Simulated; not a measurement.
# Si2Mo, r2SCANh: a self-consistent calculation at fixed positions

Program: an electronic-structure code (development build), plane waves with its own PAW datasets. The cell is a known structure type with other elements put in, then strained and with its atoms displaced. It was generated, and needn't be a real material.

## Input

Lengths are in Å, energies in eV and positions fractional. Keys for the starting density, mixing and convergence are left out.

```yaml
crystal:
  lattice:
    - [-0.10166, 3.222325, 0.045781]
    - [3.083596, -0.10166, -0.015606]
    - [1.509979, 1.504563, -3.917442]
  atoms:
    - { symbol: Si, position: [0.344575, 0.332632, 0.335638] }
    - { symbol: Si, position: [0.650855, 0.67583, 0.666688] }
    - { symbol: Mo, position: [0.987204, 0.992532, 0.020038] }
kpoints:
  mp_grid: { grid: [4, 4, 3], shift: [0, 0, 0] }
magnetization:
  spin_polarized: false
scf:
  occupations: { method: methfessel_paxton, width: 0.0101 }
hamiltonian:
  pseudopotentials: { kind: paw }
  xc: r2scanh
basis:
  ecutwfc: 500
```

## Result

The hybrid ran on the mesh above. Its free energy and density were then corrected to a 6×6×5 mesh, by adding the change that an r2SCAN run showed between the two meshes.

- Free energy: -6246.3545 eV per cell, -2082.1182 eV per atom (its zero depends on the PAW datasets)
- Valence electrons: 22
- k-points at the start of the run: 26
- Spin: not polarised

Electrons near each atom are the smooth valence density's integral over a sphere (radii in Å: Si 1.40, Mo 1.40). The spheres may overlap, only waves up to 11 Å⁻¹ are summed, and the values aren't ionic charges.

| Atom | Electrons |
|---|---|
| Si 1 | 3.95 |
| Si 2 | 3.86 |
| Mo 3 | 13.14 |

Long-wave Fourier components of the smooth valence density, as its integral over the cell times exp(-iG·r), in electrons:

| h k l | d, Å | Re | Im |
|---|---|---|---|
| 0 0 1 | 3.931 | 7.78 | -1.24 |
| 1 0 0 | 3.006 | 6.55 | 0.62 |
| 1 0 1 | 2.948 | 6.79 | -0.35 |
| 0 1 1 | 2.875 | 6.41 | -0.55 |
| 0 1 0 | 2.858 | 6.49 | 0.37 |
| 1 -1 0 | 2.299 | 6.13 | 0.21 |
| 1 1 1 | 2.156 | 5.17 | 0.00 |
| 1 0 -1 | 2.060 | 4.50 | 0.91 |
| 1 -1 -1 | 2.008 | 4.27 | 0.71 |
| 1 0 2 | 2.005 | 4.17 | -0.72 |
| 0 1 2 | 2.004 | 4.18 | -0.86 |
| 0 1 -1 | 1.987 | 4.10 | 0.71 |
| 0 0 2 | 1.966 | 3.90 | -1.00 |
| 1 -1 1 | 1.962 | 4.14 | -0.40 |

This state isn't known to be the ground state.
